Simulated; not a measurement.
# Th2Si2O8, r2SCAN: a self-consistent calculation at fixed positions

Program: an electronic-structure code (development build), plane waves with its own PAW datasets. The cell is disordered. It was generated, and needn't be a real material.

## Input

Lengths are in Å, energies in eV and positions fractional. Keys for the starting density, mixing and convergence are left out.

```yaml
crystal:
  lattice:
    - [6.298677, 0.951615, -0.627497]
    - [0.555022, 4.393253, -0.063221]
    - [-0.175645, 0.022268, 6.360526]
  atoms:
    - { symbol: Th, position: [0.435012, 0.38613, 0.582959] }
    - { symbol: Th, position: [0.705791, 0.234972, 0.118263] }
    - { symbol: Si, position: [0.165772, 0.981697, 0.345944] }
    - { symbol: Si, position: [0.15255, 0.034012, 0.760538] }
    - { symbol: O, position: [0.852114, 0.392756, 0.75981] }
    - { symbol: O, position: [0.639837, 0.747553, 0.848015] }
    - { symbol: O, position: [0.905024, 0.397138, 0.487954] }
    - { symbol: O, position: [0.670604, 0.781313, 0.461039] }
    - { symbol: O, position: [0.438454, 0.840763, 0.138797] }
    - { symbol: O, position: [0.007924, 0.719636, 0.582231] }
    - { symbol: O, position: [0.892802, 0.852047, 0.820583] }
    - { symbol: O, position: [0.095343, 0.483722, 0.901985] }
kpoints:
  mp_grid: { grid: [3, 4, 3], shift: [0.5, 0.0, 0.5] }
magnetization:
  spin_polarized: false
scf:
  occupations: { method: fermi_dirac }
  lower_state_search: "off"
hamiltonian:
  pseudopotentials: { kind: paw }
  xc: r2scan
basis:
  ecutwfc: 500
```

## Result

- Free energy: -32292.6301 eV per cell, -2691.0525 eV per atom (its zero depends on the PAW datasets)
- Energy extrapolated to zero smearing: -32292.4701 eV per cell
- Valence electrons: 80
- k-points at the start of the run: 19
- Spin: not polarised

Electrons near each atom are the smooth valence density's integral over a sphere (radii in Å: Th 1.40, Si 1.40, O 0.95). The spheres may overlap, only waves up to 11 Å⁻¹ are summed, and the values aren't ionic charges.

| Atom | Electrons |
|---|---|
| Th 1 | 8.41 |
| Th 2 | 8.32 |
| Si 3 | 3.09 |
| Si 4 | 3.25 |
| O 5 | 5.51 |
| O 6 | 5.45 |
| O 7 | 5.43 |
| O 8 | 5.43 |
| O 9 | 5.44 |
| O 10 | 5.47 |
| O 11 | 5.47 |
| O 12 | 5.42 |

Long-wave Fourier components of the smooth valence density, as its integral over the cell times exp(-iG·r), in electrons:

| h k l | d, Å | Re | Im |
|---|---|---|---|
| 0 0 1 | 6.312 | -4.41 | 14.0 |
| 1 0 0 | 6.111 | 3.70 | 14.7 |
| 1 0 -1 | 4.695 | 0.23 | -10.2 |
| 0 1 0 | 4.261 | -7.41 | 6.40 |
| 1 0 1 | 4.138 | -5.74 | 11.8 |
| 1 1 0 | 4.051 | -6.42 | -3.03 |
| 0 1 1 | 3.566 | 1.64 | -8.76 |
| 1 1 -1 | 3.512 | 7.20 | 4.60 |
| 0 1 -1 | 3.498 | 8.60 | 8.00 |
| 1 1 1 | 3.315 | -4.04 | -6.97 |
| 0 0 2 | 3.156 | 3.84 | 0.46 |
| 1 -1 0 | 3.119 | -4.66 | 1.56 |
| 2 0 0 | 3.055 | 5.63 | 1.79 |
| 1 0 -2 | 2.960 | 3.97 | -8.67 |

This state isn't known to be the ground state.
